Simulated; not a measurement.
# Mg8Sb8Sr3Au, PBE: a self-consistent calculation at fixed positions

Program: an electronic-structure code (development build), plane waves with its own PAW datasets. The cell is a crystal's, with a point defect. It was generated, and needn't be a real material.

## Input

Lengths are in Å, energies in eV and positions fractional. Keys for the starting density, mixing and convergence are left out.

```yaml
crystal:
  lattice:
    - [9.764723, 0.073705, 0.091958]
    - [-4.818531, 8.19063, -0.070481]
    - [0.076599, -0.023567, 7.92846]
  atoms:
    - { symbol: Mg, position: [0.151018, 0.32395, 0.628783] }
    - { symbol: Mg, position: [0.170537, 0.825102, 0.6268] }
    - { symbol: Mg, position: [0.670361, 0.32684, 0.644463] }
    - { symbol: Mg, position: [0.666474, 0.839992, 0.634828] }
    - { symbol: Mg, position: [0.320534, 0.166611, 0.340079] }
    - { symbol: Mg, position: [0.332232, 0.644548, 0.38367] }
    - { symbol: Mg, position: [0.839481, 0.168442, 0.386765] }
    - { symbol: Mg, position: [0.834398, 0.671226, 0.371151] }
    - { symbol: Sb, position: [0.159147, 0.302562, 0.258486] }
    - { symbol: Sb, position: [0.160338, 0.825339, 0.252301] }
    - { symbol: Sb, position: [0.67643, 0.334528, 0.27744] }
    - { symbol: Sb, position: [0.68424, 0.858301, 0.248504] }
    - { symbol: Sb, position: [0.346521, 0.187444, 0.745319] }
    - { symbol: Sb, position: [0.347233, 0.677219, 0.738561] }
    - { symbol: Sb, position: [0.821254, 0.175073, 0.734748] }
    - { symbol: Sb, position: [0.832625, 0.661353, 0.721393] }
    - { symbol: Sr, position: [0.992487, 0.994875, 0.0131] }
    - { symbol: Au, position: [0.015615, 0.510977, 0.996578] }
    - { symbol: Sr, position: [0.483017, 0.001758, 0.005806] }
    - { symbol: Sr, position: [0.501876, 0.516065, 0.993968] }
kpoints:
  mp_grid: { grid: [2, 3, 3], shift: [0.5, 0.0, 0.0] }
magnetization:
  spin_polarized: false
scf:
  occupations: { method: fermi_dirac, width: 0.1294 }
  lower_state_search: "off"
hamiltonian:
  pseudopotentials: { kind: paw }
  xc: pbe
basis:
  ecutwfc: 420
```

## Result

- Free energy: -91057.9245 eV per cell, -4552.8962 eV per atom (its zero depends on the PAW datasets)
- Energy extrapolated to zero smearing: -91057.7750 eV per cell
- Valence electrons: 249
- k-points at the start of the run: 9
- Spin: not polarised

Electrons near each atom are the smooth valence density's integral over a sphere (radii in Å: Mg 1.40, Sb 1.40, Sr 1.40, Au 1.40). The spheres may overlap, only waves up to 11 Å⁻¹ are summed, and the values aren't ionic charges.

| Atom | Electrons |
|---|---|
| Mg 1 | 8.80 |
| Mg 2 | 8.78 |
| Mg 3 | 8.96 |
| Mg 4 | 8.86 |
| Mg 5 | 8.91 |
| Mg 6 | 8.77 |
| Mg 7 | 8.94 |
| Mg 8 | 8.87 |
| Sb 9 | 13.25 |
| Sb 10 | 13.16 |
| Sb 11 | 13.15 |
| Sb 12 | 13.21 |
| Sb 13 | 13.17 |
| Sb 14 | 13.21 |
| Sb 15 | 13.23 |
| Sb 16 | 13.19 |
| Sr 17 | 8.00 |
| Au 18 | 17.52 |
| Sr 19 | 7.97 |
| Sr 20 | 7.97 |

Long-wave Fourier components of the smooth valence density, as its integral over the cell times exp(-iG·r), in electrons:

| h k l | d, Å | Re | Im |
|---|---|---|---|
| 1 0 0 | 8.453 | 11.1 | 1.31 |
| 1 -1 0 | 8.340 | -9.36 | 1.52 |
| 0 1 0 | 8.227 | -7.53 | -1.71 |
| 0 0 1 | 7.927 | -15.0 | 0.39 |
| 1 0 1 | 5.822 | 3.61 | -11.9 |
| 1 -1 1 | 5.802 | -8.64 | -7.01 |
| 1 0 -1 | 5.744 | 8.67 | 0.71 |
| 0 1 -1 | 5.726 | -4.82 | 8.56 |
| 0 1 1 | 5.691 | -7.26 | -3.70 |
| 1 -1 -1 | 5.691 | -6.05 | 4.44 |
| 2 -1 0 | 4.881 | -8.68 | -3.18 |
| 1 1 0 | 4.813 | -7.73 | 2.63 |
| 1 -2 0 | 4.750 | 8.99 | 5.35 |
| 2 0 0 | 4.227 | -43.2 | 0.20 |

This state isn't known to be the ground state.
